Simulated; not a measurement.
# NaCrSe2, r2SCAN with spin-orbit coupling: a self-consistent calculation at fixed positions

Program: an electronic-structure code (development build), plane waves with its own PAW datasets. The cell matches entry 9012110 of the Crystallography Open Database, at 0.992 times its volume per atom.

## Input

Lengths are in Å, energies in eV and positions fractional. Keys for the starting density, mixing and convergence are left out.

```yaml
crystal:
  lattice:
    - [1.861172, 3.223637, 0.0]
    - [-1.861172, 3.223637, 0.0]
    - [0.0, -2.149091, 6.727674]
  atoms:
    - { symbol: Na, position: [0.5, 0.5, 0.5] }
    - { symbol: Cr, position: [0.0, 0.0, 0.0] }
    - { symbol: Se, position: [0.2655, 0.2655, 0.7965] }
    - { symbol: Se, position: [0.7345, 0.7345, 0.2035] }
kpoints:
  mp_grid: { grid: [6, 6, 3], shift: [0.0, 0.0, 0.5] }
magnetization:
  noncollinear: true
  spin_orbit: true
scf:
  occupations: { method: fermi_dirac }
hamiltonian:
  pseudopotentials: { kind: paw_fr }
  xc: r2scan
basis:
  ecutwfc: 500
```

## Result

- Free energy: -15822.0529 eV per cell, -3955.5132 eV per atom (its zero depends on the PAW datasets)
- Energy extrapolated to zero smearing: -15821.9416 eV per cell
- Valence electrons: 55
- k-points at the start of the run: 34
- Spin: spinor wavefunctions, with every site's spin moment under 0.01 μB

Electrons near each atom are the smooth valence density's integral over a sphere (radii in Å: Na 1.40, Cr 1.40, Se 1.40). The spheres may overlap, only waves up to 11 Å⁻¹ are summed, and the values aren't ionic charges.

| Atom | Electrons |
|---|---|
| Na 1 | 8.26 |
| Cr 2 | 13.26 |
| Se 3 | 15.13 |
| Se 4 | 15.13 |

Long-wave Fourier components of the smooth valence density, as its integral over the cell times exp(-iG·r), in electrons:

| h k l | d, Å | Re | Im |
|---|---|---|---|
| 0 0 1 | 6.728 | 12.9 | 0.00 |
| 0 0 2 | 3.364 | -2.67 | 0.00 |
| 0 1 0 | 3.183 | 0.71 | 0.00 |
| 1 0 0 | 3.183 | 0.71 | 0.00 |
| 1 1 -1 | 3.183 | 0.71 | 0.00 |
| 0 1 -1 | 3.071 | -5.58 | 0.00 |
| 1 1 0 | 3.071 | -5.58 | 0.00 |
| 1 0 -1 | 3.071 | -5.58 | 0.00 |
| 0 1 1 | 2.717 | 33.9 | 0.00 |
| 1 0 1 | 2.717 | 33.9 | 0.00 |
| 1 1 -2 | 2.717 | 33.9 | 0.00 |
| 0 1 -2 | 2.519 | -6.91 | 0.00 |
| 1 1 1 | 2.519 | -6.91 | 0.00 |
| 1 0 -2 | 2.519 | -6.91 | 0.00 |

A later search on this cell and these settings reached a state 575 meV per atom lower, so the state above isn't the ground state.
